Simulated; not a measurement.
# Bi4Fe4O12, PBE +U: a self-consistent calculation at fixed positions

Program: an electronic-structure code (development build), plane waves with its own PAW datasets. The cell matches entry 4336775 of the Crystallography Open Database, at 0.993 times its volume per atom.

## Input

Lengths are in Å, energies in eV and positions fractional. Keys for the starting density, mixing and convergence are left out.

```yaml
crystal:
  lattice:
    - [2.78374547, 1.60719976, 4.61389552]
    - [-5.56749093, 3.21439953, 9.22779104]
    - [0.0, -3.21439953, 4.61389552]
  atoms:
    - { symbol: Bi, position: [0.0, 0.0, 0.0] }
    - { symbol: Bi, position: [0.0, 0.5, 0.0] }
    - { symbol: Bi, position: [0.5, 0.25, 0.5] }
    - { symbol: Bi, position: [0.5, 0.75, 0.5] }
    - { symbol: Fe, position: [0.2208, 0.1104, 0.2208] }
    - { symbol: Fe, position: [0.2208, 0.6104, 0.2208] }
    - { symbol: Fe, position: [0.7208, 0.3604, 0.7208] }
    - { symbol: Fe, position: [0.7208, 0.8604, 0.7208] }
    - { symbol: O, position: [0.3977, 0.26155, 0.9343] }
    - { symbol: O, position: [0.3977, 0.76155, 0.9343] }
    - { symbol: O, position: [0.9343, 0.19885, 0.5231] }
    - { symbol: O, position: [0.9343, 0.69885, 0.5231] }
    - { symbol: O, position: [0.5231, 0.46715, 0.3977] }
    - { symbol: O, position: [0.5231, 0.96715, 0.3977] }
    - { symbol: O, position: [0.4343, 0.01155, 0.8977] }
    - { symbol: O, position: [0.4343, 0.51155, 0.8977] }
    - { symbol: O, position: [0.0231, 0.44885, 0.4343] }
    - { symbol: O, position: [0.0231, 0.94885, 0.4343] }
    - { symbol: O, position: [0.8977, 0.21715, 0.0231] }
    - { symbol: O, position: [0.8977, 0.71715, 0.0231] }
kpoints:
  mp_grid: { grid: [4, 2, 4], shift: [0.5, 0.0, 0.5] }
magnetization:
  spin_polarized: true
scf:
  occupations: { method: fermi_dirac }
hamiltonian:
  pseudopotentials: { kind: paw }
  xc: pbe
  hubbard:
    projectors: all-electron-ortho-atomic
    sites: [{ species: Fe, l: d, u_eff: 3.64 }]
basis:
  ecutwfc: 420
```

## Result

- Free energy: -74305.6321 eV per cell, -3715.2816 eV per atom (its zero depends on the PAW datasets)
- Energy extrapolated to zero smearing: -74305.6321 eV per cell
- Valence electrons: 196
- k-points at the start of the run: 16 (the crystal's symmetry wasn't imposed)
- Spin: collinear
- Total spin moment of the cell: about 0.0 μB

Electrons near each atom are the smooth valence density's integral over a sphere (radii in Å: Bi 1.40, Fe 1.40, O 0.95). The spheres may overlap, only waves up to 11 Å⁻¹ are summed, and the values aren't ionic charges. The spin moments are the program's own, from other spheres that don't overlap.

| Atom | Electrons | Spin moment, μB |
|---|---|---|
| Bi 1 | 12.67 | 0.00 |
| Bi 2 | 12.67 | 0.00 |
| Bi 3 | 12.67 | 0.00 |
| Bi 4 | 12.67 | 0.00 |
| Fe 5 | 15.88 | 3.75 |
| Fe 6 | 15.88 | 3.75 |
| Fe 7 | 15.88 | -3.75 |
| Fe 8 | 15.88 | -3.75 |
| O 9 | 5.70 | 0.05 |
| O 10 | 5.70 | 0.05 |
| O 11 | 5.70 | 0.05 |
| O 12 | 5.70 | 0.05 |
| O 13 | 5.70 | 0.05 |
| O 14 | 5.70 | 0.05 |
| O 15 | 5.70 | -0.05 |
| O 16 | 5.70 | -0.05 |
| O 17 | 5.70 | -0.05 |
| O 18 | 5.70 | -0.05 |
| O 19 | 5.70 | -0.05 |
| O 20 | 5.70 | -0.05 |

Long-wave Fourier components of the smooth valence density, as its integral over the cell times exp(-iG·r), in electrons:

| h k l | d, Å | Re | Im |
|---|---|---|---|
| 1 2 0 | 3.956 | -19.6 | -31.6 |
| 1 0 1 | 3.956 | -19.6 | -31.6 |
| 0 2 1 | 3.956 | -19.6 | -31.6 |
| 1 2 2 | 2.811 | 52.7 | 16.7 |
| 2 2 1 | 2.811 | 52.7 | 16.7 |
| 1 4 1 | 2.811 | 52.7 | 16.7 |
| 0 2 -1 | 2.784 | 52.6 | 0.00 |
| 1 0 -1 | 2.784 | 52.6 | 0.00 |
| 1 -2 0 | 2.784 | 52.6 | 0.00 |
| 1 0 2 | 2.384 | 17.4 | -13.4 |
| 0 2 2 | 2.384 | -17.4 | 13.4 |
| 1 4 0 | 2.384 | -17.4 | 13.4 |
| 2 2 0 | 2.384 | 17.4 | -13.4 |
| 2 0 1 | 2.384 | -17.4 | 13.4 |

This state isn't known to be the ground state.
